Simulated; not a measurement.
# HgC2Se4, a composed functional: a self-consistent calculation at fixed positions

Program: an electronic-structure code (development build), plane waves with its own PAW datasets. The cell is a known structure type with other elements put in, at an estimated volume. It was generated, and needn't be a real material.

## Input

Lengths are in Å, energies in eV and positions fractional. Keys for the starting density, mixing and convergence are left out.

```yaml
crystal:
  lattice:
    - [0.0, 5.417459, 0.0]
    - [5.417459, 0.0, 0.0]
    - [2.708729, 2.708729, -5.033067]
  atoms:
    - { symbol: Hg, position: [0.0, 0.0, 0.0] }
    - { symbol: C, position: [0.5, 0.5, 0.0] }
    - { symbol: C, position: [0.75, 0.25, 0.5] }
    - { symbol: Se, position: [0.4049, 0.4092, 0.7252] }
    - { symbol: Se, position: [0.5908, 0.1301, 0.2748] }
    - { symbol: Se, position: [0.8699, 0.8656, 0.7252] }
    - { symbol: Se, position: [0.1344, 0.5951, 0.2748] }
kpoints:
  mp_grid: { grid: [4, 4, 4], shift: [0.0, 0.0, 0.5] }
magnetization:
  spin_polarized: false
scf:
  occupations: { method: fermi_dirac }
  lower_state_search: "off"
hamiltonian:
  pseudopotentials: { kind: paw }
  xc:
    exchange: { pbe: { weight: 1.0, kappa: 0.493, mu: 0.2357 } }
    correlation: { pbe: { weight: 1.0, beta: 0.0787 } }
basis:
  ecutwfc: 420
```

## Result

- Free energy: -36171.3507 eV per cell, -5167.3358 eV per atom (its zero depends on the PAW datasets)
- Energy extrapolated to zero smearing: -36171.2696 eV per cell
- Valence electrons: 92
- k-points at the start of the run: 12
- Spin: not polarised

Electrons near each atom are the smooth valence density's integral over a sphere (radii in Å: Hg 1.40, C 1.06, Se 1.40). The spheres may overlap, only waves up to 11 Å⁻¹ are summed, and the values aren't ionic charges.

| Atom | Electrons |
|---|---|
| Hg 1 | 18.86 |
| C 2 | 3.35 |
| C 3 | 3.35 |
| Se 4 | 14.94 |
| Se 5 | 14.94 |
| Se 6 | 14.94 |
| Se 7 | 14.94 |

Long-wave Fourier components of the smooth valence density, as its integral over the cell times exp(-iG·r), in electrons:

| h k l | d, Å | Re | Im |
|---|---|---|---|
| 0 0 1 | 5.033 | 8.10 | 0.00 |
| 0 1 0 | 4.771 | 8.87 | -2.53 |
| 0 1 1 | 4.771 | 8.87 | 2.53 |
| 1 0 0 | 4.771 | 8.87 | 2.53 |
| 1 0 1 | 4.771 | 8.87 | -2.53 |
| 1 1 1 | 3.831 | 15.4 | 0.00 |
| 1 -1 0 | 3.831 | 15.4 | 0.00 |
| 1 1 0 | 3.048 | 17.1 | 42.5 |
| 1 1 2 | 3.048 | 17.1 | -42.5 |
| 1 -1 1 | 3.048 | 17.1 | 42.5 |
| 1 -1 -1 | 3.048 | 17.1 | -42.5 |
| 0 1 2 | 2.853 | 14.3 | -2.23 |
| 0 1 -1 | 2.853 | 14.3 | 2.23 |
| 1 0 2 | 2.853 | 14.3 | 2.23 |

This state isn't known to be the ground state.
